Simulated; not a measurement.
# Te, r2SCAN: a self-consistent calculation at fixed positions

Program: an electronic-structure code (development build), plane waves with its own PAW datasets. The cell is a known structure type with other elements put in, then strained and with its atoms displaced. It was generated, and needn't be a real material.

## Input

Lengths are in Å, energies in eV and positions fractional. Keys for the starting density, mixing and convergence are left out.

```yaml
crystal:
  lattice:
    - [-0.09196, 2.669501, 2.658055]
    - [2.618526, -0.037439, 2.603534]
    - [2.601695, 2.598147, -0.020607]
  atoms:
    - { symbol: Te, position: [0.035737, 0.953754, 0.997047] }
kpoints:
  mp_grid: { grid: [6, 6, 6], shift: [0.0, 0.5, 0.0] }
magnetization:
  spin_polarized: false
scf:
  occupations: { method: gaussian, width: 0.0417 }
  lower_state_search: "off"
hamiltonian:
  pseudopotentials: { kind: paw }
  xc: r2scan
basis:
  ecutwfc: 500
```

## Result

- Free energy: -6994.0056 eV per cell, -6994.0056 eV per atom (its zero depends on the PAW datasets)
- Energy extrapolated to zero smearing: -6994.0048 eV per cell
- Valence electrons: 16
- k-points at the start of the run: 108
- Spin: not polarised

Electrons near each atom are the smooth valence density's integral over a sphere (radii in Å: Te 1.40). The spheres may overlap, only waves up to 11 Å⁻¹ are summed, and the values aren't ionic charges.

| Atom | Electrons |
|---|---|
| Te 1 | 13.77 |

Long-wave Fourier components of the smooth valence density, as its integral over the cell times exp(-iG·r), in electrons:

| h k l | d, Å | Re | Im |
|---|---|---|---|
| 1 0 0 | 3.143 | 9.40 | -2.15 |
| 0 1 0 | 3.058 | 9.04 | 2.70 |
| 0 0 1 | 3.033 | 9.37 | 0.17 |
| 1 1 1 | 3.002 | 9.26 | 0.79 |
| 0 1 1 | 2.654 | 7.89 | 2.52 |
| 1 0 1 | 2.651 | 8.10 | -1.69 |
| 1 1 0 | 2.640 | 8.22 | 0.54 |
| 1 -1 0 | 1.915 | 4.92 | -2.78 |
| 1 0 -1 | 1.898 | 5.42 | -1.34 |
| 2 1 1 | 1.882 | 5.48 | -0.77 |
| 0 1 -1 | 1.859 | 5.25 | 1.46 |
| 1 2 1 | 1.846 | 5.02 | 1.98 |
| 1 1 2 | 1.838 | 5.34 | 0.55 |
| 1 -1 -1 | 1.632 | 3.83 | -2.26 |

This state isn't known to be the ground state.
